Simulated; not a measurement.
# O6Ba2MoCo, a composed functional: a self-consistent calculation at fixed positions

Program: an electronic-structure code (development build), plane waves with its own PAW datasets. The cell matches entry 4031513 of the Crystallography Open Database, at 0.979 times its volume per atom.

## Input

Lengths are in Å, energies in eV and positions fractional. Keys for the starting density, mixing and convergence are left out.

```yaml
crystal:
  lattice:
    - [0.0, 4.013921, 4.013921]
    - [4.013921, 0.0, 4.013921]
    - [4.013921, 4.013921, 0.0]
  atoms:
    - { symbol: O, position: [0.7386, 0.2614, 0.2614] }
    - { symbol: O, position: [0.2614, 0.7386, 0.2614] }
    - { symbol: O, position: [0.2614, 0.7386, 0.7386] }
    - { symbol: O, position: [0.7386, 0.2614, 0.7386] }
    - { symbol: O, position: [0.2614, 0.2614, 0.7386] }
    - { symbol: O, position: [0.7386, 0.7386, 0.2614] }
    - { symbol: Ba, position: [0.25, 0.25, 0.25] }
    - { symbol: Ba, position: [0.75, 0.75, 0.75] }
    - { symbol: Mo, position: [0.5, 0.5, 0.5] }
    - { symbol: Co, position: [0.0, 0.0, 0.0] }
kpoints:
  mp_grid: { grid: [2, 2, 2], shift: [0, 0, 0] }
magnetization:
  spin_polarized: false
scf:
  occupations: { method: fermi_dirac, width: 0.0178 }
hamiltonian:
  pseudopotentials: { kind: paw }
  xc: { preset: r2scan0, exx: 0.257 }
total_charge: 2
basis:
  ecutwfc: 500
```

## Result

The hybrid ran on the mesh above. Its free energy and density were then corrected to a 4×4×4 mesh, by adding the change that an r2SCAN run showed between the two meshes.

- Free energy: -25462.0441 eV per cell, -2546.2044 eV per atom (its zero depends on the PAW datasets)
- Valence electrons: 85
- k-points at the start of the run: 3
- Spin: not polarised

Electrons near each atom are the smooth valence density's integral over a sphere (radii in Å: O 0.95, Ba 1.40, Mo 1.40, Co 1.39). The spheres may overlap, only waves up to 11 Å⁻¹ are summed, and the values aren't ionic charges.

| Atom | Electrons |
|---|---|
| O 1 | 5.67 |
| O 2 | 5.67 |
| O 3 | 5.67 |
| O 4 | 5.67 |
| O 5 | 5.67 |
| O 6 | 5.67 |
| Ba 7 | 7.29 |
| Ba 8 | 7.29 |
| Mo 9 | 13.44 |
| Co 10 | 16.14 |

Long-wave Fourier components of the smooth valence density, as its integral over the cell times exp(-iG·r), in electrons:

| h k l | d, Å | Re | Im |
|---|---|---|---|
| 0 0 1 | 4.635 | 1.91 | 0.00 |
| 0 1 0 | 4.635 | 1.91 | 0.00 |
| 1 0 0 | 4.635 | 1.91 | 0.00 |
| 1 1 1 | 4.635 | 1.91 | 0.00 |
| 0 1 1 | 4.014 | 22.9 | 0.00 |
| 1 0 1 | 4.014 | 22.9 | 0.00 |
| 1 1 0 | 4.014 | 22.9 | 0.00 |
| 0 1 -1 | 2.838 | 16.5 | 0.00 |
| 1 0 -1 | 2.838 | 16.5 | 0.00 |
| 1 1 2 | 2.838 | 16.5 | 0.00 |
| 1 2 1 | 2.838 | 16.5 | 0.00 |
| 1 -1 0 | 2.838 | 16.5 | 0.00 |
| 2 1 1 | 2.838 | 16.5 | 0.00 |
| 0 1 2 | 2.421 | 5.74 | 0.00 |

This state isn't known to be the ground state.
